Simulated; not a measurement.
# O4Ba2Pb, r2SCAN: a self-consistent calculation at fixed positions

Program: an electronic-structure code (development build), plane waves with its own PAW datasets. The cell is strained, with displaced atoms. It was generated, and needn't be a real material.

## Input

Lengths are in Å, energies in eV and positions fractional. Keys for the starting density, mixing and convergence are left out.

```yaml
crystal:
  lattice:
    - [0.016213, 4.191414, -0.011579]
    - [4.18195, 0.016213, -0.011708]
    - [2.117204, 2.121737, -6.501918]
  atoms:
    - { symbol: O, position: [0.00229, 0.499823, 0.00052] }
    - { symbol: O, position: [0.496793, 0.999139, 0.007301] }
    - { symbol: Ba, position: [0.346787, 0.353385, 0.293302] }
    - { symbol: Ba, position: [0.652591, 0.647815, 0.710344] }
    - { symbol: Pb, position: [0.985972, 0.996808, 0.998137] }
    - { symbol: O, position: [0.156799, 0.153374, 0.687871] }
    - { symbol: O, position: [0.832507, 0.835868, 0.316752] }
kpoints:
  mp_grid: { grid: [5, 5, 3], shift: [0.0, 0.0, 0.5] }
magnetization:
  spin_polarized: false
scf:
  occupations: { method: fermi_dirac }
  lower_state_search: "off"
hamiltonian:
  pseudopotentials: { kind: paw }
  xc: r2scan
basis:
  ecutwfc: 500
```

## Result

- Free energy: -26128.6651 eV per cell, -3732.6664 eV per atom (its zero depends on the PAW datasets)
- Energy extrapolated to zero smearing: -26128.6651 eV per cell
- Valence electrons: 58
- k-points at the start of the run: 38
- Spin: not polarised

Electrons near each atom are the smooth valence density's integral over a sphere (radii in Å: O 0.95, Ba 1.40, Pb 1.40). The spheres may overlap, only waves up to 11 Å⁻¹ are summed, and the values aren't ionic charges.

| Atom | Electrons |
|---|---|
| O 1 | 5.79 |
| O 2 | 5.79 |
| Ba 3 | 7.41 |
| Ba 4 | 7.41 |
| Pb 5 | 12.63 |
| O 6 | 5.71 |
| O 7 | 5.68 |

Long-wave Fourier components of the smooth valence density, as the integral over the cell of the density times exp(-iG·r), in electrons:

| h k l | d, Å | Re | Im |
|---|---|---|---|
| 0 0 1 | 6.490 | 14.9 | -0.05 |
| 1 0 1 | 3.995 | 8.67 | 1.15 |
| 0 1 1 | 3.987 | 8.80 | 0.30 |
| 1 0 0 | 3.982 | 8.86 | 0.81 |
| 0 1 0 | 3.974 | 8.79 | 0.43 |
| 0 0 2 | 3.245 | 4.00 | 0.08 |
| 1 0 2 | 3.019 | 4.67 | 0.89 |
| 0 1 2 | 3.015 | 4.74 | -0.26 |
| 1 0 -1 | 3.002 | 4.79 | -0.14 |
| 0 1 -1 | 2.999 | 4.72 | -0.12 |
| 1 1 1 | 2.972 | 14.1 | 1.44 |
| 1 -1 0 | 2.949 | 14.0 | 0.54 |
| 1 1 2 | 2.710 | -6.14 | 1.16 |
| 1 1 0 | 2.694 | -7.31 | 0.42 |

This state isn't known to be the ground state.
